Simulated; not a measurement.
# FY, PBE: a self-consistent calculation at fixed positions

Program: an electronic-structure code (development build), plane waves with its own PAW datasets. The cell is a known structure type with other elements put in, at an estimated volume. It was generated, and needn't be a real material.

## Input

Lengths are in Å, energies in eV and positions fractional. Keys for the starting density, mixing and convergence are left out.

```yaml
crystal:
  lattice:
    - [0.0, 2.579123, 2.579123]
    - [2.579123, 0.0, 2.579123]
    - [2.579123, 2.579123, 0.0]
  atoms:
    - { symbol: F, position: [0.5, 0.5, 0.5] }
    - { symbol: "Y", position: [0.0, 0.0, 0.0] }
kpoints:
  mp_grid: { grid: [6, 6, 6], shift: [0.0, 0.0, 0.0] }
magnetization:
  spin_polarized: false
scf:
  occupations: { method: fermi_dirac }
  lower_state_search: "off"
hamiltonian:
  pseudopotentials: { kind: paw }
  xc: pbe
basis:
  ecutwfc: 420
```

## Result

- Free energy: -4658.2611 eV per cell, -2329.1306 eV per atom (its zero depends on the PAW datasets)
- Energy extrapolated to zero smearing: -4658.2284 eV per cell
- Valence electrons: 18
- k-points at the start of the run: 16
- Spin: not polarised

Electrons near each atom are the smooth valence density's integral over a sphere (radii in Å: F 0.96, Y 1.40). The spheres may overlap, only waves up to 11 Å⁻¹ are summed, and the values aren't ionic charges.

| Atom | Electrons |
|---|---|
| F 1 | 6.69 |
| Y 2 | 8.91 |

Long-wave Fourier components of the smooth valence density, as its integral over the cell times exp(-iG·r), in electrons:

| h k l | d, Å | Re | Im |
|---|---|---|---|
| 0 0 1 | 2.978 | -0.18 | 0.00 |
| 0 1 0 | 2.978 | -0.18 | 0.00 |
| 1 0 0 | 2.978 | -0.18 | 0.00 |
| 1 1 1 | 2.978 | -0.18 | 0.00 |
| 0 1 1 | 2.579 | 9.23 | 0.00 |
| 1 0 1 | 2.579 | 9.23 | 0.00 |
| 1 1 0 | 2.579 | 9.23 | 0.00 |
| 1 1 2 | 1.824 | 5.92 | 0.00 |
| 1 2 1 | 1.824 | 5.92 | 0.00 |
| 1 -1 0 | 1.824 | 5.92 | 0.00 |
| 2 1 1 | 1.824 | 5.92 | 0.00 |
| 0 1 -1 | 1.824 | 5.92 | 0.00 |
| 1 0 -1 | 1.824 | 5.92 | 0.00 |
| 2 2 1 | 1.555 | -1.40 | 0.00 |

This state isn't known to be the ground state.
